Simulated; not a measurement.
# Bi4La2Au2As, r2SCAN: a self-consistent calculation at fixed positions

Program: an electronic-structure code (development build), plane waves with its own PAW datasets. The cell is a crystal's, with a point defect. It was generated, and needn't be a real material.

## Input

Lengths are in Å, energies in eV and positions fractional. Keys for the starting density, mixing and convergence are left out.

```yaml
crystal:
  lattice:
    - [4.833427, -0.02936, -0.020403]
    - [-0.02936, 4.801261, 0.037676]
    - [-0.043852, 0.080975, 10.375968]
  atoms:
    - { symbol: Bi, position: [0.251273, 0.201739, 0.830321] }
    - { symbol: Bi, position: [0.685421, 0.74199, 0.203899] }
    - { symbol: La, position: [0.767232, 0.76024, 0.782067] }
    - { symbol: La, position: [0.304322, 0.227862, 0.240291] }
    - { symbol: Bi, position: [0.711796, 0.303442, 0.479745] }
    - { symbol: Bi, position: [0.267356, 0.767769, 0.502414] }
    - { symbol: Au, position: [0.783872, 0.223359, 0.012757] }
    - { symbol: Au, position: [0.233402, 0.743905, 0.01601] }
    - { symbol: As, position: [0.898645, 0.773457, 0.385402] }
kpoints:
  mp_grid: { grid: [4, 4, 2], shift: [0.5, 0.0, 0.5] }
magnetization:
  spin_polarized: false
scf:
  occupations: { method: fermi_dirac }
  lower_state_search: "off"
hamiltonian:
  pseudopotentials: { kind: paw }
  xc: r2scan
basis:
  ecutwfc: 500
```

## Result

- Free energy: -93362.5058 eV per cell, -10373.6118 eV per atom (its zero depends on the PAW datasets)
- Energy extrapolated to zero smearing: -93362.4384 eV per cell
- Valence electrons: 135
- k-points at the start of the run: 16
- Spin: not polarised

Electrons near each atom are the smooth valence density's integral over a sphere (radii in Å: Bi 1.40, La 1.40, Au 1.40, As 1.40). The spheres may overlap, only waves up to 11 Å⁻¹ are summed, and the values aren't ionic charges.

| Atom | Electrons |
|---|---|
| Bi 1 | 12.91 |
| Bi 2 | 13.35 |
| La 3 | 8.12 |
| La 4 | 8.28 |
| Bi 5 | 13.00 |
| Bi 6 | 13.25 |
| Au 7 | 17.81 |
| Au 8 | 17.85 |
| As 9 | 15.24 |

Long-wave Fourier components of the smooth valence density, as its integral over the cell times exp(-iG·r), in electrons:

| h k l | d, Å | Re | Im |
|---|---|---|---|
| 0 0 1 | 10.375 | 10.8 | -15.7 |
| 0 0 2 | 5.187 | 26.1 | 15.2 |
| 1 0 0 | 4.833 | 4.82 | 6.31 |
| 0 1 0 | 4.801 | 5.65 | 13.6 |
| 1 0 -1 | 4.395 | -12.8 | -7.25 |
| 0 1 1 | 4.383 | 18.0 | -8.47 |
| 1 0 1 | 4.367 | 12.5 | -6.44 |
| 0 1 -1 | 4.331 | -9.12 | -12.4 |
| 0 1 2 | 3.551 | -0.02 | 2.88 |
| 1 0 -2 | 3.551 | 6.26 | -11.7 |
| 1 0 2 | 3.522 | 6.69 | 8.15 |
| 0 1 -2 | 3.496 | -4.16 | -3.61 |
| 0 0 3 | 3.458 | -5.91 | -13.0 |
| 1 -1 0 | 3.427 | -7.99 | -10.8 |

This state isn't known to be the ground state.
